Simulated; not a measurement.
# Cd4Ce4, a composed functional: a self-consistent calculation at fixed positions

Program: an electronic-structure code (development build), plane waves with its own PAW datasets. The cell is strained, with displaced atoms. It was generated, and needn't be a real material.

## Input

Lengths are in Å, energies in eV and positions fractional. Keys for the starting density, mixing and convergence are left out.

```yaml
crystal:
  lattice:
    - [7.565266, 0.003399, 0.026498]
    - [0.003399, 7.506745, -0.013788]
    - [0.013249, -0.006894, 3.807304]
  atoms:
    - { symbol: Cd, position: [0.008528, 0.003048, 0.031138] }
    - { symbol: Cd, position: [0.997617, 0.50686, 0.933174] }
    - { symbol: Cd, position: [0.518288, 0.002796, 0.020059] }
    - { symbol: Cd, position: [0.518124, 0.532812, 0.965365] }
    - { symbol: Ce, position: [0.2681, 0.261398, 0.486741] }
    - { symbol: Ce, position: [0.262895, 0.720992, 0.466211] }
    - { symbol: Ce, position: [0.765115, 0.206901, 0.455064] }
    - { symbol: Ce, position: [0.740618, 0.747401, 0.523923] }
kpoints:
  mp_grid: { grid: [3, 3, 5], shift: [0.5, 0.5, 0.5] }
magnetization:
  spin_polarized: false
scf:
  occupations: { method: fermi_dirac }
  lower_state_search: "off"
hamiltonian:
  pseudopotentials: { kind: paw }
  xc:
    exchange: { pbe: { weight: 1.0, kappa: 0.556, mu: 0.2612 } }
    correlation: pbesol
basis:
  ecutwfc: 420
```

## Result

- Free energy: -59619.9987 eV per cell, -7452.4998 eV per atom (its zero depends on the PAW datasets)
- Energy extrapolated to zero smearing: -59619.4693 eV per cell
- Valence electrons: 128
- k-points at the start of the run: 23
- Spin: not polarised

Electrons near each atom are the smooth valence density's integral over a sphere (radii in Å: Cd 1.40, Ce 1.40). The spheres may overlap, only waves up to 11 Å⁻¹ are summed, and the values aren't ionic charges.

| Atom | Electrons |
|---|---|
| Cd 1 | 18.89 |
| Cd 2 | 18.87 |
| Cd 3 | 18.93 |
| Cd 4 | 18.96 |
| Ce 5 | 9.34 |
| Ce 6 | 9.38 |
| Ce 7 | 9.39 |
| Ce 8 | 9.41 |

Long-wave Fourier components of the smooth valence density, as its integral over the cell times exp(-iG·r), in electrons:

| h k l | d, Å | Re | Im |
|---|---|---|---|
| 1 0 0 | 7.565 | -1.40 | 3.59 |
| 0 1 0 | 7.507 | 0.39 | 4.17 |
| 1 1 0 | 5.331 | -0.78 | -0.63 |
| 1 -1 0 | 5.326 | 0.89 | 7.04 |
| 0 0 1 | 3.807 | 34.7 | 1.99 |
| 2 0 0 | 3.783 | 35.9 | -5.30 |
| 0 2 0 | 3.753 | 36.4 | -13.5 |
| 1 0 1 | 3.410 | -1.33 | 4.59 |
| 0 1 -1 | 3.401 | 4.20 | 16.7 |
| 1 0 -1 | 3.391 | 1.27 | 1.07 |
| 0 1 1 | 3.390 | -1.04 | -11.1 |
| 2 1 0 | 3.379 | 2.81 | 0.69 |
| 2 -1 0 | 3.377 | -2.33 | -4.79 |
| 1 2 0 | 3.364 | 4.76 | 7.25 |

This state isn't known to be the ground state.
